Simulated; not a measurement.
# Mg2N4Be4, r2SCAN: a self-consistent calculation at fixed positions

Program: an electronic-structure code (development build), plane waves with its own PAW datasets. The cell is disordered. It was generated, and needn't be a real material.

## Input

Lengths are in Å, energies in eV and positions fractional. Keys for the starting density, mixing and convergence are left out.

```yaml
crystal:
  lattice:
    - [4.169796, 0.374862, 0.610107]
    - [0.072367, 4.843671, -0.303339]
    - [-0.238514, -1.293045, 4.238346]
  atoms:
    - { symbol: Mg, position: [0.419466, 0.402537, 0.947112] }
    - { symbol: Mg, position: [0.89745, 0.665405, 0.832353] }
    - { symbol: "N", position: [0.151596, 0.865043, 0.246675] }
    - { symbol: "N", position: [0.247919, 0.214755, 0.331521] }
    - { symbol: "N", position: [0.617013, 0.075247, 0.133086] }
    - { symbol: "N", position: [0.594304, 0.805936, 0.305264] }
    - { symbol: Be, position: [0.338899, 0.911986, 0.826388] }
    - { symbol: Be, position: [0.506893, 0.513994, 0.484958] }
    - { symbol: Be, position: [0.915027, 0.120977, 0.775466] }
    - { symbol: Be, position: [0.942267, 0.51931, 0.273894] }
kpoints:
  mp_grid: { grid: [4, 4, 4], shift: [0.0, 0.0, 0.0] }
magnetization:
  spin_polarized: false
scf:
  occupations: { method: fermi_dirac }
  lower_state_search: "off"
hamiltonian:
  pseudopotentials: { kind: paw }
  xc: r2scan
basis:
  ecutwfc: 500
```

## Result

- Free energy: -5751.8681 eV per cell, -575.1868 eV per atom (its zero depends on the PAW datasets)
- Energy extrapolated to zero smearing: -5751.8194 eV per cell
- Valence electrons: 48
- k-points at the start of the run: 36
- Spin: not polarised

Electrons near each atom are the smooth valence density's integral over a sphere (radii in Å: Mg 1.40, N 1.02, Be 1.31). The spheres may overlap, only waves up to 11 Å⁻¹ are summed, and the values aren't ionic charges.

| Atom | Electrons |
|---|---|
| Mg 1 | 9.77 |
| Mg 2 | 9.84 |
| N 3 | 4.73 |
| N 4 | 4.83 |
| N 5 | 4.88 |
| N 6 | 4.79 |
| Be 7 | 2.50 |
| Be 8 | 2.68 |
| Be 9 | 2.00 |
| Be 10 | 2.48 |

Long-wave Fourier components of the smooth valence density, as the integral over the cell of the density times exp(-iG·r), in electrons:

| h k l | d, Å | Re | Im |
|---|---|---|---|
| 0 1 0 | 4.510 | -2.82 | 3.59 |
| 1 0 0 | 4.191 | -4.20 | -1.35 |
| 0 0 1 | 4.135 | 10.6 | -3.58 |
| 0 1 -1 | 3.803 | -2.62 | 8.83 |
| 1 1 0 | 3.278 | -6.77 | 8.25 |
| 1 0 1 | 3.100 | -7.49 | 6.16 |
| 1 -1 0 | 2.898 | 7.67 | -7.49 |
| 1 1 -1 | 2.834 | 5.37 | 10.9 |
| 1 0 -1 | 2.808 | 1.00 | -3.85 |
| 1 -1 1 | 2.799 | 8.24 | -1.68 |
| 0 1 1 | 2.616 | -7.44 | -10.4 |
| 0 2 -1 | 2.369 | -1.33 | 0.42 |
| 1 1 1 | 2.365 | -2.98 | 7.46 |
| 0 2 0 | 2.255 | -3.62 | 1.36 |

This state isn't known to be the ground state.
